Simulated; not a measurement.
# RbNbO3, r2SCAN: a self-consistent calculation at fixed positions

Program: an electronic-structure code (development build), plane waves with its own PAW datasets. The cell is a slab in vacuum. It was generated, and needn't be a real material.

## Input

Lengths are in Å, energies in eV and positions fractional. Keys for the starting density, mixing and convergence are left out.

```yaml
crystal:
  lattice:
    - [5.599291, 0.0, 0.0]
    - [-2.677545, 4.959153, 0.0]
    - [0.0, 0.0, 14.91302]
  atoms:
    - { symbol: Rb, position: [0.129514, 0.941023, 0.04443] }
    - { symbol: Nb, position: [0.754874, 0.249044, 0.129387] }
    - { symbol: O, position: [0.650244, 0.468222, 0.039083] }
    - { symbol: O, position: [0.12697, 0.464293, 0.036869] }
    - { symbol: O, position: [0.652453, 0.985971, 0.047347] }
kpoints:
  mp_grid: { grid: [4, 4, 1], shift: [0.5, 0.0, 0.0] }
magnetization:
  spin_polarized: false
scf:
  occupations: { method: fermi_dirac }
  lower_state_search: "off"
hamiltonian:
  pseudopotentials: { kind: paw }
  xc: r2scan
basis:
  ecutwfc: 500
```

## Result

- Free energy: -9542.0808 eV per cell, -1908.4162 eV per atom (its zero depends on the PAW datasets)
- Energy extrapolated to zero smearing: -9542.0454 eV per cell
- Valence electrons: 40
- k-points at the start of the run: 8
- Spin: not polarised

Electrons near each atom are the smooth valence density's integral over a sphere (radii in Å: Rb 1.40, Nb 1.40, O 0.95). The spheres may overlap, only waves up to 11 Å⁻¹ are summed, and the values aren't ionic charges.

| Atom | Electrons |
|---|---|
| Rb 1 | 7.51 |
| Nb 2 | 11.54 |
| O 3 | 5.42 |
| O 4 | 5.37 |
| O 5 | 5.62 |

Long-wave Fourier components of the smooth valence density, as its integral over the cell times exp(-iG·r), in electrons:

| h k l | d, Å | Re | Im |
|---|---|---|---|
| 0 0 1 | 14.913 | 34.4 | -15.8 |
| 0 0 2 | 7.457 | 21.5 | -24.0 |
| 0 0 3 | 4.971 | 8.86 | -23.0 |
| 0 1 0 | 4.959 | 0.55 | -9.12 |
| 1 0 0 | 4.927 | 2.08 | 9.84 |
| 1 -1 0 | 4.824 | -10.4 | -0.99 |
| 0 1 1 | 4.706 | -6.18 | -6.77 |
| 0 1 -1 | 4.706 | 6.80 | -5.42 |
| 1 0 1 | 4.678 | 8.79 | 6.26 |
| 1 0 -1 | 4.678 | -4.99 | 7.30 |
| 1 -1 1 | 4.590 | -7.35 | 5.88 |
| 1 -1 -1 | 4.590 | -7.23 | -7.87 |
| 0 1 2 | 4.129 | -8.56 | -0.54 |
| 0 1 -2 | 4.129 | 7.98 | 1.56 |

This state isn't known to be the ground state.
